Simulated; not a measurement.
# Ta8P5, a composed functional: a self-consistent calculation at fixed positions

Program: an electronic-structure code (development build), plane waves with its own PAW datasets. The cell is a known structure type with other elements put in, at an estimated volume. It was generated, and needn't be a real material.

## Input

Lengths are in Å, energies in eV and positions fractional. Keys for the starting density, mixing and convergence are left out.

```yaml
crystal:
  lattice:
    - [9.659997, 0.0, 0.0]
    - [0.0, 3.297834, 0.0]
    - [-2.252769, 0.0, 6.329317]
  atoms:
    - { symbol: Ta, position: [0.4977, 0.5, 0.1232] }
    - { symbol: P, position: [0.3716, 0.5, 0.6553] }
    - { symbol: Ta, position: [0.7805, 0.5, 0.6113] }
    - { symbol: Ta, position: [0.5706, 0.0, 0.7939] }
    - { symbol: P, position: [0.7858, 0.5, 0.9813] }
    - { symbol: Ta, position: [0.0529, 0.5, 0.3937] }
    - { symbol: P, position: [0.9856, 0.0, 0.6236] }
    - { symbol: Ta, position: [0.3061, 0.0, 0.3569] }
    - { symbol: Ta, position: [0.7806, 0.0, 0.239] }
    - { symbol: Ta, position: [0.2468, 0.0, 0.7931] }
    - { symbol: P, position: [0.5831, 0.0, 0.4301] }
    - { symbol: P, position: [0.209, 0.5, 0.0659] }
    - { symbol: Ta, position: [0.0, 0.0, 0.0] }
kpoints:
  mp_grid: { grid: [2, 6, 3], shift: [0.0, 0.5, 0.0] }
magnetization:
  spin_polarized: false
scf:
  occupations: { method: fermi_dirac }
  lower_state_search: "off"
hamiltonian:
  pseudopotentials: { kind: paw }
  xc: { exchange: r2scan, correlation: pbesol }
basis:
  ecutwfc: 500
```

## Result

- Free energy: -83470.0687 eV per cell, -6420.7745 eV per atom (its zero depends on the PAW datasets)
- Energy extrapolated to zero smearing: -83469.9704 eV per cell
- Valence electrons: 129
- k-points at the start of the run: 12
- Spin: not polarised

Electrons near each atom are the smooth valence density's integral over a sphere (radii in Å: Ta 1.40, P 1.39). The spheres may overlap, only waves up to 11 Å⁻¹ are summed, and the values aren't ionic charges.

| Atom | Electrons |
|---|---|
| Ta 1 | 11.18 |
| P 2 | 5.48 |
| Ta 3 | 11.44 |
| Ta 4 | 11.46 |
| P 5 | 5.37 |
| Ta 6 | 11.26 |
| P 7 | 5.38 |
| Ta 8 | 11.46 |
| Ta 9 | 11.53 |
| Ta 10 | 11.56 |
| P 11 | 5.29 |
| P 12 | 5.28 |
| Ta 13 | 11.41 |

Long-wave Fourier components of the smooth valence density, as its integral over the cell times exp(-iG·r), in electrons:

| h k l | d, Å | Re | Im |
|---|---|---|---|
| 1 0 0 | 9.101 | 0.81 | 0.79 |
| 0 0 1 | 6.329 | 0.57 | -2.55 |
| 1 0 -1 | 6.275 | -3.56 | 4.08 |
| 2 0 0 | 4.550 | -2.88 | 0.70 |
| 1 0 1 | 4.532 | -2.42 | -3.82 |
| 2 0 -1 | 4.473 | 5.89 | 0.17 |
| 1 0 -2 | 3.359 | -1.17 | -3.41 |
| 0 1 0 | 3.298 | 12.5 | 0.00 |
| 2 0 1 | 3.218 | 13.7 | -5.47 |
| 3 0 -1 | 3.183 | 6.81 | 8.20 |
| 0 0 2 | 3.165 | -6.73 | 2.64 |
| 2 0 -2 | 3.138 | 6.54 | 0.04 |
| 1 1 0 | 3.100 | -0.53 | -5.56 |
| 1 -1 0 | 3.100 | -0.53 | -5.56 |

This state isn't known to be the ground state.
